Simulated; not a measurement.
# SeCs2Cl6, r2SCAN: a self-consistent calculation at fixed positions

Program: an electronic-structure code (development build), plane waves with its own PAW datasets. The cell is a known structure type with other elements put in, at an estimated volume. It was generated, and needn't be a real material.

## Input

Lengths are in Å, energies in eV and positions fractional. Keys for the starting density, mixing and convergence are left out.

```yaml
crystal:
  lattice:
    - [0.0, 5.10856, 5.10856]
    - [5.10856, 0.0, 5.10856]
    - [5.10856, 5.10856, 0.0]
  atoms:
    - { symbol: Se, position: [0.0, 0.0, 0.0] }
    - { symbol: Cs, position: [0.25, 0.25, 0.25] }
    - { symbol: Cs, position: [0.75, 0.75, 0.75] }
    - { symbol: Cl, position: [0.76, 0.24, 0.24] }
    - { symbol: Cl, position: [0.24, 0.76, 0.24] }
    - { symbol: Cl, position: [0.24, 0.76, 0.76] }
    - { symbol: Cl, position: [0.76, 0.24, 0.76] }
    - { symbol: Cl, position: [0.24, 0.24, 0.76] }
    - { symbol: Cl, position: [0.76, 0.76, 0.24] }
kpoints:
  mp_grid: { grid: [3, 3, 3], shift: [0.0, 0.0, 0.0] }
magnetization:
  spin_polarized: false
scf:
  occupations: { method: fermi_dirac, width: 0.0108 }
  lower_state_search: "off"
hamiltonian:
  pseudopotentials: { kind: paw }
  xc: r2scan
basis:
  ecutwfc: 500
```

## Result

- Free energy: -23363.3051 eV per cell, -2595.9228 eV per atom (its zero depends on the PAW datasets)
- Energy extrapolated to zero smearing: -23363.3051 eV per cell
- Valence electrons: 76
- k-points at the start of the run: 4
- Spin: not polarised

Electrons near each atom are the smooth valence density's integral over a sphere (radii in Å: Se 1.40, Cs 1.40, Cl 1.28). The spheres may overlap, only waves up to 11 Å⁻¹ are summed, and the values aren't ionic charges.

| Atom | Electrons |
|---|---|
| Se 1 | 14.70 |
| Cs 2 | 6.69 |
| Cs 3 | 6.69 |
| Cl 4 | 6.17 |
| Cl 5 | 6.17 |
| Cl 6 | 6.17 |
| Cl 7 | 6.17 |
| Cl 8 | 6.17 |
| Cl 9 | 6.17 |

Long-wave Fourier components of the smooth valence density, as its integral over the cell times exp(-iG·r), in electrons:

| h k l | d, Å | Re | Im |
|---|---|---|---|
| 0 0 1 | 5.899 | 16.2 | 0.00 |
| 0 1 0 | 5.899 | 16.2 | 0.00 |
| 1 0 0 | 5.899 | 16.2 | 0.00 |
| 1 1 1 | 5.899 | 16.2 | 0.00 |
| 0 1 1 | 5.109 | 12.8 | 0.00 |
| 1 0 1 | 5.109 | 12.8 | 0.00 |
| 1 1 0 | 5.109 | 12.8 | 0.00 |
| 1 2 1 | 3.612 | 11.2 | 0.00 |
| 2 1 1 | 3.612 | 11.2 | 0.00 |
| 0 1 -1 | 3.612 | 11.2 | 0.00 |
| 1 0 -1 | 3.612 | 11.2 | 0.00 |
| 1 1 2 | 3.612 | 11.2 | 0.00 |
| 1 -1 0 | 3.612 | 11.2 | 0.00 |
| 0 1 2 | 3.081 | 10.3 | 0.00 |

This state isn't known to be the ground state.
